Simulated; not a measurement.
# O6Ti2Co2, PBEsol: a self-consistent calculation at fixed positions

Program: an electronic-structure code (development build), plane waves with its own PAW datasets. The cell matches entry 1535275 of the Crystallography Open Database, at 0.972 times its volume per atom.

## Input

Lengths are in Å, energies in eV and positions fractional. Keys for the starting density, mixing and convergence are left out.

```yaml
crystal:
  lattice:
    - [2.303784, -4.4416, 0.0]
    - [0.0, 2.818263, -4.134319]
    - [3.129724, 4.4416, 0.0]
  atoms:
    - { symbol: O, position: [0.49, 0.72, 0.64] }
    - { symbol: O, position: [0.28, 0.13, 0.64] }
    - { symbol: O, position: [0.87, 0.51, 0.64] }
    - { symbol: O, position: [0.51, 0.28, 0.36] }
    - { symbol: O, position: [0.72, 0.87, 0.36] }
    - { symbol: O, position: [0.13, 0.49, 0.36] }
    - { symbol: Ti, position: [0.151, 0.849, 0.453] }
    - { symbol: Ti, position: [0.849, 0.151, 0.547] }
    - { symbol: Co, position: [0.35, 0.65, 0.05] }
    - { symbol: Co, position: [0.65, 0.35, 0.95] }
kpoints:
  mp_grid: { grid: [4, 4, 4], shift: [0.0, 0.0, 0.0] }
magnetization:
  spin_polarized: false
scf:
  occupations: { method: cold, width: 0.217 }
  lower_state_search: "off"
hamiltonian:
  pseudopotentials: { kind: paw }
  xc: pbesol
basis:
  ecutwfc: 420
```

## Result

- Free energy: -18492.2424 eV per cell, -1849.2242 eV per atom (its zero depends on the PAW datasets)
- Energy extrapolated to zero smearing: -18492.2398 eV per cell
- Valence electrons: 94
- k-points at the start of the run: 14
- Spin: not polarised

Electrons near each atom are the smooth valence density's integral over a sphere (radii in Å: O 0.95, Ti 1.40, Co 1.39). The spheres may overlap, only waves up to 11 Å⁻¹ are summed, and the values aren't ionic charges.

| Atom | Electrons |
|---|---|
| O 1 | 5.73 |
| O 2 | 5.73 |
| O 3 | 5.73 |
| O 4 | 5.73 |
| O 5 | 5.73 |
| O 6 | 5.73 |
| Ti 7 | 12.86 |
| Ti 8 | 12.86 |
| Co 9 | 16.41 |
| Co 10 | 16.41 |

Long-wave Fourier components of the smooth valence density, as its integral over the cell times exp(-iG·r), in electrons:

| h k l | d, Å | Re | Im |
|---|---|---|---|
| 0 0 1 | 4.602 | -10.2 | 0.00 |
| 1 0 0 | 4.134 | -11.6 | 0.00 |
| 0 1 0 | 4.134 | -11.6 | 0.00 |
| 1 -1 -1 | 4.134 | -11.6 | 0.00 |
| 0 1 1 | 3.670 | -13.2 | 0.00 |
| 1 0 -1 | 3.670 | -13.2 | 0.00 |
| 1 -1 0 | 3.670 | -13.2 | 0.00 |
| 1 0 1 | 2.700 | -25.1 | 0.00 |
| 0 1 -1 | 2.700 | -25.1 | 0.00 |
| 1 -1 -2 | 2.700 | -25.1 | 0.00 |
| 2 -1 -1 | 2.502 | 24.6 | 0.00 |
| 1 1 0 | 2.502 | 24.6 | 0.00 |
| 1 -2 -1 | 2.502 | 24.6 | 0.00 |
| 0 1 2 | 2.329 | 3.43 | 0.00 |

This state isn't known to be the ground state.
